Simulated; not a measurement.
# Sn4Hf4, PBE: a self-consistent calculation at fixed positions

Program: an electronic-structure code (development build), plane waves with its own PAW datasets. The cell matches entry 2310242 of the Crystallography Open Database, at 1.050 times its volume per atom.

## Input

Lengths are in Å, energies in eV and positions fractional. Keys for the starting density, mixing and convergence are left out.

```yaml
crystal:
  lattice:
    - [5.68544, 0.0, 0.0]
    - [0.0, 5.68544, 0.0]
    - [0.0, 0.0, 5.68544]
  atoms:
    - { symbol: Sn, position: [0.845, 0.845, 0.845] }
    - { symbol: Sn, position: [0.655, 0.155, 0.345] }
    - { symbol: Sn, position: [0.345, 0.655, 0.155] }
    - { symbol: Sn, position: [0.155, 0.345, 0.655] }
    - { symbol: Hf, position: [0.155, 0.155, 0.155] }
    - { symbol: Hf, position: [0.345, 0.845, 0.655] }
    - { symbol: Hf, position: [0.655, 0.345, 0.845] }
    - { symbol: Hf, position: [0.845, 0.655, 0.345] }
kpoints:
  mp_grid: { grid: [3, 3, 3], shift: [0.0, 0.0, 0.0] }
magnetization:
  spin_polarized: false
scf:
  occupations: { method: gaussian, width: 0.0276 }
  lower_state_search: "off"
hamiltonian:
  pseudopotentials: { kind: paw }
  xc: pbe
basis:
  ecutwfc: 420
```

## Result

- Free energy: -86984.2273 eV per cell, -10873.0284 eV per atom (its zero depends on the PAW datasets)
- Energy extrapolated to zero smearing: -86984.2259 eV per cell
- Valence electrons: 160
- k-points at the start of the run: 4
- Spin: not polarised

Electrons near each atom are the smooth valence density's integral over a sphere (radii in Å: Sn 1.40, Hf 1.40). The spheres may overlap, only waves up to 11 Å⁻¹ are summed, and the values aren't ionic charges.

| Atom | Electrons |
|---|---|
| Sn 1 | 12.41 |
| Sn 2 | 12.41 |
| Sn 3 | 12.41 |
| Sn 4 | 12.41 |
| Hf 5 | 23.87 |
| Hf 6 | 23.87 |
| Hf 7 | 23.87 |
| Hf 8 | 23.87 |

Long-wave Fourier components of the smooth valence density, as its integral over the cell times exp(-iG·r), in electrons:

| h k l | d, Å | Re | Im |
|---|---|---|---|
| 0 1 1 | 4.020 | 0.00 | -19.1 |
| 0 1 -1 | 4.020 | 0.00 | -19.1 |
| 1 0 1 | 4.020 | 0.00 | -19.1 |
| 1 0 -1 | 4.020 | 0.00 | 19.1 |
| 1 1 0 | 4.020 | 0.00 | -19.1 |
| 1 -1 0 | 4.020 | 0.00 | -19.1 |
| 1 1 1 | 3.283 | 19.2 | 21.5 |
| 1 1 -1 | 3.283 | 19.2 | -21.5 |
| 1 -1 1 | 3.283 | 19.2 | -21.5 |
| 1 -1 -1 | 3.283 | 19.2 | 21.5 |
| 0 0 2 | 2.843 | -35.9 | 0.00 |
| 0 2 0 | 2.843 | -35.9 | 0.00 |
| 2 0 0 | 2.843 | -35.9 | 0.00 |
| 0 1 2 | 2.543 | 0.00 | -17.4 |

This state isn't known to be the ground state.
